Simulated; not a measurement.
# Pt2Al4, a composed functional: a self-consistent calculation at fixed positions

Program: an electronic-structure code (development build), plane waves with its own PAW datasets. The cell is strained, with displaced atoms. It was generated, and needn't be a real material.

## Input

Lengths are in Å, energies in eV and positions fractional. Keys for the starting density, mixing and convergence are left out.

```yaml
crystal:
  lattice:
    - [-2.948164, -0.015552, 3.008681]
    - [2.945322, 0.041116, 3.005839]
    - [0.056667, 5.866166, 0.025564]
  atoms:
    - { symbol: Pt, position: [0.932185, 0.004756, 0.041283] }
    - { symbol: Pt, position: [0.581229, 0.533938, 0.500334] }
    - { symbol: Al, position: [0.962791, 0.497465, 0.198199] }
    - { symbol: Al, position: [0.526329, 0.947644, 0.76383] }
    - { symbol: Al, position: [0.047175, 0.535838, 0.742087] }
    - { symbol: Al, position: [0.534124, 0.03857, 0.219485] }
kpoints:
  mp_grid: { grid: [4, 4, 3], shift: [0.5, 0.0, 0.5] }
magnetization:
  spin_polarized: false
scf:
  occupations: { method: fermi_dirac, width: 0.0168 }
  lower_state_search: "off"
hamiltonian:
  pseudopotentials: { kind: paw }
  xc: { exchange: { b88: 0.73, rpw86: 0.27 }, correlation: lyp }
basis:
  ecutwfc: 420
```

## Result

- Free energy: -27292.2633 eV per cell, -4548.7106 eV per atom (its zero depends on the PAW datasets)
- Energy extrapolated to zero smearing: -27292.2618 eV per cell
- Valence electrons: 48
- k-points at the start of the run: 24
- Spin: not polarised

Electrons near each atom are the smooth valence density's integral over a sphere (radii in Å: Pt 1.40, Al 1.40). The spheres may overlap, only waves up to 11 Å⁻¹ are summed, and the values aren't ionic charges.

| Atom | Electrons |
|---|---|
| Pt 1 | 17.71 |
| Pt 2 | 17.31 |
| Al 3 | 2.79 |
| Al 4 | 2.45 |
| Al 5 | 2.28 |
| Al 6 | 3.20 |

Long-wave Fourier components of the smooth valence density, as its integral over the cell times exp(-iG·r), in electrons:

| h k l | d, Å | Re | Im |
|---|---|---|---|
| 0 0 1 | 5.865 | 0.52 | -3.89 |
| 1 0 0 | 4.211 | 0.51 | 13.0 |
| 0 1 0 | 4.207 | 0.26 | 2.92 |
| 0 1 1 | 3.451 | 23.0 | -6.25 |
| 1 0 -1 | 3.433 | 19.5 | 2.02 |
| 1 0 1 | 3.408 | 23.0 | -3.82 |
| 0 1 -1 | 3.387 | 24.3 | 0.26 |
| 1 1 0 | 3.007 | 16.3 | -2.72 |
| 1 -1 0 | 2.946 | 18.0 | 1.79 |
| 0 0 2 | 2.933 | 18.2 | -5.86 |
| 1 1 1 | 2.685 | 2.18 | 7.89 |
| 1 1 -1 | 2.667 | 0.22 | 12.4 |
| 1 -1 -1 | 2.653 | -1.97 | 9.13 |
| 1 -1 1 | 2.613 | -0.16 | 4.70 |

This state isn't known to be the ground state.
